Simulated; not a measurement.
# K4Br4O4Fe, r2SCAN: a self-consistent calculation at fixed positions

Program: an electronic-structure code (development build), plane waves with its own PAW datasets. The cell is a crystal's, with a point defect. It was generated, and needn't be a real material.

## Input

Lengths are in Å, energies in eV and positions fractional. Keys for the starting density, mixing and convergence are left out.

```yaml
crystal:
  lattice:
    - [8.51038, -0.017913, -0.026326]
    - [-0.008957, 4.338641, 0.005559]
    - [-0.025268, 0.01067, 8.367328]
  atoms:
    - { symbol: K, position: [0.98759, 0.459451, 0.189337] }
    - { symbol: K, position: [0.516395, 0.518488, 0.167599] }
    - { symbol: K, position: [0.253807, 0.002055, 0.81073] }
    - { symbol: K, position: [0.754441, 0.026129, 0.824266] }
    - { symbol: Br, position: [0.997877, 0.501628, 0.615221] }
    - { symbol: Br, position: [0.502138, 0.499897, 0.618494] }
    - { symbol: Br, position: [0.250019, 0.95883, 0.375486] }
    - { symbol: Br, position: [0.755694, 0.004906, 0.371885] }
    - { symbol: O, position: [0.007635, 0.059078, 0.992267] }
    - { symbol: O, position: [0.492716, 0.992676, 0.007842] }
    - { symbol: O, position: [0.236174, 0.51038, 0.981043] }
    - { symbol: O, position: [0.768242, 0.507855, 0.999328] }
    - { symbol: Fe, position: [0.493737, 0.010751, 0.490323] }
kpoints:
  mp_grid: { grid: [2, 4, 2], shift: [0.0, 0.5, 0.0] }
magnetization:
  spin_polarized: false
scf:
  occupations: { method: fermi_dirac, width: 0.0677 }
  lower_state_search: "off"
hamiltonian:
  pseudopotentials: { kind: paw }
  xc: r2scan
basis:
  ecutwfc: 500
```

## Result

- Free energy: -24093.3667 eV per cell, -1853.3359 eV per atom (its zero depends on the PAW datasets)
- Energy extrapolated to zero smearing: -24093.2285 eV per cell
- Valence electrons: 104
- k-points at the start of the run: 8
- Spin: not polarised

Electrons near each atom are the smooth valence density's integral over a sphere (radii in Å: K 1.40, Br 1.40, O 0.95, Fe 1.40). The spheres may overlap, only waves up to 11 Å⁻¹ are summed, and the values aren't ionic charges.

| Atom | Electrons |
|---|---|
| K 1 | 7.91 |
| K 2 | 7.90 |
| K 3 | 7.89 |
| K 4 | 7.88 |
| Br 5 | 5.96 |
| Br 6 | 6.12 |
| Br 7 | 6.06 |
| Br 8 | 6.03 |
| O 9 | 5.27 |
| O 10 | 5.32 |
| O 11 | 5.25 |
| O 12 | 5.31 |
| Fe 13 | 15.51 |

Long-wave Fourier components of the smooth valence density, as its integral over the cell times exp(-iG·r), in electrons:

| h k l | d, Å | Re | Im |
|---|---|---|---|
| 1 0 0 | 8.510 | -13.5 | 0.49 |
| 0 0 1 | 8.367 | 4.11 | -0.49 |
| 1 0 -1 | 5.985 | 12.1 | 0.18 |
| 1 0 1 | 5.948 | 16.3 | 2.25 |
| 0 1 0 | 4.339 | 12.8 | -2.96 |
| 2 0 0 | 4.255 | 13.0 | 2.01 |
| 0 0 2 | 4.184 | 18.2 | 2.47 |
| 1 -1 0 | 3.872 | -16.1 | 1.24 |
| 1 1 0 | 3.859 | -11.9 | -5.49 |
| 0 1 1 | 3.856 | -11.9 | 7.73 |
| 0 1 -1 | 3.848 | -13.4 | -10.8 |
| 2 0 -1 | 3.802 | -12.1 | 11.0 |
| 2 0 1 | 3.784 | -12.9 | -12.9 |
| 1 0 -2 | 3.764 | -14.1 | -1.42 |

This state isn't known to be the ground state.
